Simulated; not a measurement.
# H4Mn2W4, a composed functional: a self-consistent calculation at fixed positions

Program: an electronic-structure code (development build), plane waves with its own PAW datasets. The cell is a known structure type with other elements put in, then strained and with its atoms displaced. It was generated, and needn't be a real material.

## Input

Lengths are in Å, energies in eV and positions fractional. Keys for the starting density, mixing and convergence are left out.

```yaml
crystal:
  lattice:
    - [5.590918, -0.076175, 0.30508]
    - [-0.076175, 5.811725, -0.174371]
    - [0.169536, -0.0969, 3.143841]
  atoms:
    - { symbol: H, position: [0.38937, 0.901259, 0.978057] }
    - { symbol: H, position: [0.114251, 0.391996, 0.052681] }
    - { symbol: H, position: [0.59697, 0.107193, 0.977094] }
    - { symbol: H, position: [0.914854, 0.573694, 0.987955] }
    - { symbol: Mn, position: [0.93713, 0.969732, 0.983878] }
    - { symbol: Mn, position: [0.48665, 0.505452, 0.033468] }
    - { symbol: W, position: [0.162288, 0.707045, 0.544788] }
    - { symbol: W, position: [0.340469, 0.171488, 0.457659] }
    - { symbol: W, position: [0.818796, 0.290331, 0.4965] }
    - { symbol: W, position: [0.678848, 0.831482, 0.474598] }
kpoints:
  mp_grid: { grid: [3, 3, 6], shift: [0.0, 0.5, 0.0] }
magnetization:
  spin_polarized: false
scf:
  occupations: { method: fermi_dirac }
  lower_state_search: "off"
hamiltonian:
  pseudopotentials: { kind: paw }
  xc: { exchange: { slater: 0.77, rpw86: 0.23 }, correlation: pbesol }
basis:
  ecutwfc: 420
```

## Result

- Free energy: -48359.1101 eV per cell, -4835.9110 eV per atom (its zero depends on the PAW datasets)
- Energy extrapolated to zero smearing: -48358.9867 eV per cell
- Valence electrons: 90
- k-points at the start of the run: 28
- Spin: not polarised

Electrons near each atom are the smooth valence density's integral over a sphere (radii in Å: H 0.66, Mn 1.40, W 1.40). The spheres may overlap, only waves up to 11 Å⁻¹ are summed, and the values aren't ionic charges.

| Atom | Electrons |
|---|---|
| H 1 | 0.57 |
| H 2 | 0.54 |
| H 3 | 0.60 |
| H 4 | 0.57 |
| Mn 5 | 15.79 |
| Mn 6 | 14.96 |
| W 7 | 12.56 |
| W 8 | 12.49 |
| W 9 | 12.52 |
| W 10 | 12.90 |

Long-wave Fourier components of the smooth valence density, as its integral over the cell times exp(-iG·r), in electrons:

| h k l | d, Å | Re | Im |
|---|---|---|---|
| 0 1 0 | 5.803 | 4.90 | 2.67 |
| 1 0 0 | 5.565 | -1.28 | 5.17 |
| 1 -1 0 | 4.061 | 13.5 | 2.42 |
| 1 1 0 | 3.973 | 15.1 | 9.57 |
| 0 0 1 | 3.126 | -6.51 | -2.44 |
| 0 2 0 | 2.901 | 0.77 | 3.21 |
| 1 0 1 | 2.859 | 0.20 | 7.04 |
| 0 1 -1 | 2.822 | -0.17 | 0.85 |
| 2 0 0 | 2.783 | 3.10 | 8.72 |
| 0 1 1 | 2.687 | -5.55 | 3.69 |
| 1 -1 1 | 2.633 | 22.7 | -0.32 |
| 1 0 -1 | 2.609 | -0.73 | -3.11 |
| 1 -2 0 | 2.596 | 11.6 | -1.80 |
| 1 2 0 | 2.550 | -17.0 | 6.18 |

This state isn't known to be the ground state.
